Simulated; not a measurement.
# Nb4Rh4Cl8, r2SCAN: a self-consistent calculation at fixed positions

Program: an electronic-structure code (development build), plane waves with its own PAW datasets. The cell is a known structure type with other elements put in, at an estimated volume. It was generated, and needn't be a real material.

## Input

Lengths are in Å, energies in eV and positions fractional. Keys for the starting density, mixing and convergence are left out.

```yaml
crystal:
  lattice:
    - [7.477296, 0.0, 0.0]
    - [3.738648, -6.881688, 0.0]
    - [0.0, 0.0, -5.948456]
  atoms:
    - { symbol: Nb, position: [0.7968, 0.0, 0.0] }
    - { symbol: Nb, position: [0.7032, 0.0, 0.5] }
    - { symbol: Nb, position: [0.2032, 0.0, 0.0] }
    - { symbol: Nb, position: [0.2968, 0.0, 0.5] }
    - { symbol: Rh, position: [0.4413, 0.1174, 0.8527] }
    - { symbol: Rh, position: [0.0587, 0.8826, 0.3527] }
    - { symbol: Rh, position: [0.5587, 0.8826, 0.1473] }
    - { symbol: Rh, position: [0.9413, 0.1174, 0.6473] }
    - { symbol: Cl, position: [0.5893, 0.3214, 0.75] }
    - { symbol: Cl, position: [0.9107, 0.6786, 0.25] }
    - { symbol: Cl, position: [0.4107, 0.6786, 0.25] }
    - { symbol: Cl, position: [0.0893, 0.3214, 0.75] }
    - { symbol: Cl, position: [0.1127, 0.7746, 0.7482] }
    - { symbol: Cl, position: [0.3873, 0.2254, 0.2482] }
    - { symbol: Cl, position: [0.8873, 0.2254, 0.2518] }
    - { symbol: Cl, position: [0.6127, 0.7746, 0.7518] }
kpoints:
  mp_grid: { grid: [3, 3, 3], shift: [0.0, 0.0, 0.5] }
magnetization:
  spin_polarized: false
scf:
  occupations: { method: fermi_dirac }
  lower_state_search: "off"
hamiltonian:
  pseudopotentials: { kind: paw }
  xc: r2scan
basis:
  ecutwfc: 500
```

## Result

- Free energy: -52588.4181 eV per cell, -3286.7761 eV per atom (its zero depends on the PAW datasets)
- Energy extrapolated to zero smearing: -52588.2505 eV per cell
- Valence electrons: 176
- k-points at the start of the run: 8
- Spin: not polarised

Electrons near each atom are the smooth valence density's integral over a sphere (radii in Å: Nb 1.40, Rh 1.40, Cl 1.28). The spheres may overlap, only waves up to 11 Å⁻¹ are summed, and the values aren't ionic charges.

| Atom | Electrons |
|---|---|
| Nb 1 | 11.51 |
| Nb 2 | 11.51 |
| Nb 3 | 11.51 |
| Nb 4 | 11.51 |
| Rh 5 | 16.93 |
| Rh 6 | 16.93 |
| Rh 7 | 16.93 |
| Rh 8 | 16.93 |
| Cl 9 | 6.34 |
| Cl 10 | 6.34 |
| Cl 11 | 6.34 |
| Cl 12 | 6.34 |
| Cl 13 | 6.37 |
| Cl 14 | 6.37 |
| Cl 15 | 6.37 |
| Cl 16 | 6.37 |

Long-wave Fourier components of the smooth valence density, as its integral over the cell times exp(-iG·r), in electrons:

| h k l | d, Å | Re | Im |
|---|---|---|---|
| 0 1 0 | 6.882 | 83.8 | 0.00 |
| 0 1 1 | 4.500 | 27.7 | 0.00 |
| 0 1 -1 | 4.500 | -27.7 | 0.00 |
| 1 0 1 | 4.410 | -19.8 | 0.00 |
| 1 0 -1 | 4.410 | -19.8 | 0.00 |
| 1 1 1 | 4.410 | -19.8 | 0.00 |
| 1 1 -1 | 4.410 | -19.8 | 0.00 |
| 2 1 0 | 3.739 | 22.6 | 0.00 |
| 0 2 0 | 3.441 | 10.8 | 0.00 |
| 2 0 0 | 3.285 | 18.7 | 0.00 |
| 2 2 0 | 3.285 | 18.7 | 0.00 |
| 1 2 1 | 3.268 | -3.86 | 0.00 |
| 1 2 -1 | 3.268 | -3.86 | 0.00 |
| 1 -1 1 | 3.268 | -3.86 | 0.00 |

This state isn't known to be the ground state.
